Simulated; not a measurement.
# Li2S2O6F2, a composed functional: a self-consistent calculation at fixed positions

Program: an electronic-structure code (development build), plane waves with its own PAW datasets. The cell is a slab in vacuum. It was generated, and needn't be a real material.

## Input

Lengths are in Å, energies in eV and positions fractional. Keys for the starting density, mixing and convergence are left out.

```yaml
crystal:
  lattice:
    - [4.903118, 0.0, 0.0]
    - [-0.147396, 5.920205, 0.0]
    - [0.0, 0.0, 21.95907113]
  atoms:
    - { symbol: Li, position: [0.032684, 0.23314, 0.41510775] }
    - { symbol: Li, position: [0.966962, 0.895526, 0.52033867] }
    - { symbol: S, position: [0.68058, 0.400222, 0.53663238] }
    - { symbol: S, position: [0.252413, 0.773112, 0.38708377] }
    - { symbol: O, position: [0.76861, 0.63532, 0.51943087] }
    - { symbol: O, position: [0.226003, 0.930549, 0.59642309] }
    - { symbol: O, position: [0.259079, 0.488769, 0.40838716] }
    - { symbol: O, position: [0.808559, 0.333222, 0.61291623] }
    - { symbol: F, position: [0.424218, 0.367194, 0.5415412] }
    - { symbol: F, position: [0.580272, 0.748041, 0.3887878] }
    - { symbol: O, position: [0.834242, 0.193159, 0.50618378] }
    - { symbol: O, position: [0.145942, 0.897035, 0.43341572] }
kpoints:
  mp_grid: { grid: [4, 3, 1], shift: [0.0, 0.5, 0.0] }
magnetization:
  spin_polarized: false
scf:
  occupations: { method: fermi_dirac, width: 0.0666 }
  lower_state_search: "off"
hamiltonian:
  pseudopotentials: { kind: paw }
  xc: { exchange: b88, correlation: lda }
efield:
  axis: 3
  dipole_correction: true
basis:
  ecutwfc: 420
```

## Result

- Free energy: -7344.4220 eV per cell, -612.0352 eV per atom (its zero depends on the PAW datasets)
- Energy extrapolated to zero smearing: -7344.3054 eV per cell
- Valence electrons: 68
- k-points at the start of the run: 7
- Spin: not polarised

Electrons near each atom are the smooth valence density's integral over a sphere (radii in Å: Li 1.40, S 1.32, O 0.95, F 0.96). The spheres may overlap, only waves up to 11 Å⁻¹ are summed, and the values aren't ionic charges.

| Atom | Electrons |
|---|---|
| Li 1 | 2.94 |
| Li 2 | 3.47 |
| S 3 | 10.02 |
| S 4 | 7.90 |
| O 5 | 5.89 |
| O 6 | 5.19 |
| O 7 | 5.67 |
| O 8 | 5.39 |
| F 9 | 7.13 |
| F 10 | 6.80 |
| O 11 | 5.78 |
| O 12 | 6.10 |

Long-wave Fourier components of the smooth valence density, as its integral over the cell times exp(-iG·r), in electrons:

| h k l | d, Å | Re | Im |
|---|---|---|---|
| 0 0 1 | 21.959 | -59.4 | -3.58 |
| 0 0 2 | 10.979 | 37.6 | 4.58 |
| 0 0 3 | 7.320 | -12.1 | -1.91 |
| 0 1 0 | 5.920 | -5.90 | 2.30 |
| 0 1 1 | 5.716 | 15.7 | -0.76 |
| 0 1 -1 | 5.716 | -4.78 | -0.58 |
| 0 0 4 | 5.490 | -7.13 | -3.52 |
| 0 1 2 | 5.211 | -19.9 | -2.60 |
| 0 1 -2 | 5.211 | 11.3 | -3.89 |
| 1 0 0 | 4.902 | 0.80 | -0.29 |
| 1 0 1 | 4.784 | -8.04 | 0.74 |
| 1 0 -1 | 4.784 | 5.66 | -2.76 |
| 0 1 3 | 4.603 | 17.0 | 5.16 |
| 0 1 -3 | 4.603 | -11.3 | 9.19 |

This state isn't known to be the ground state.
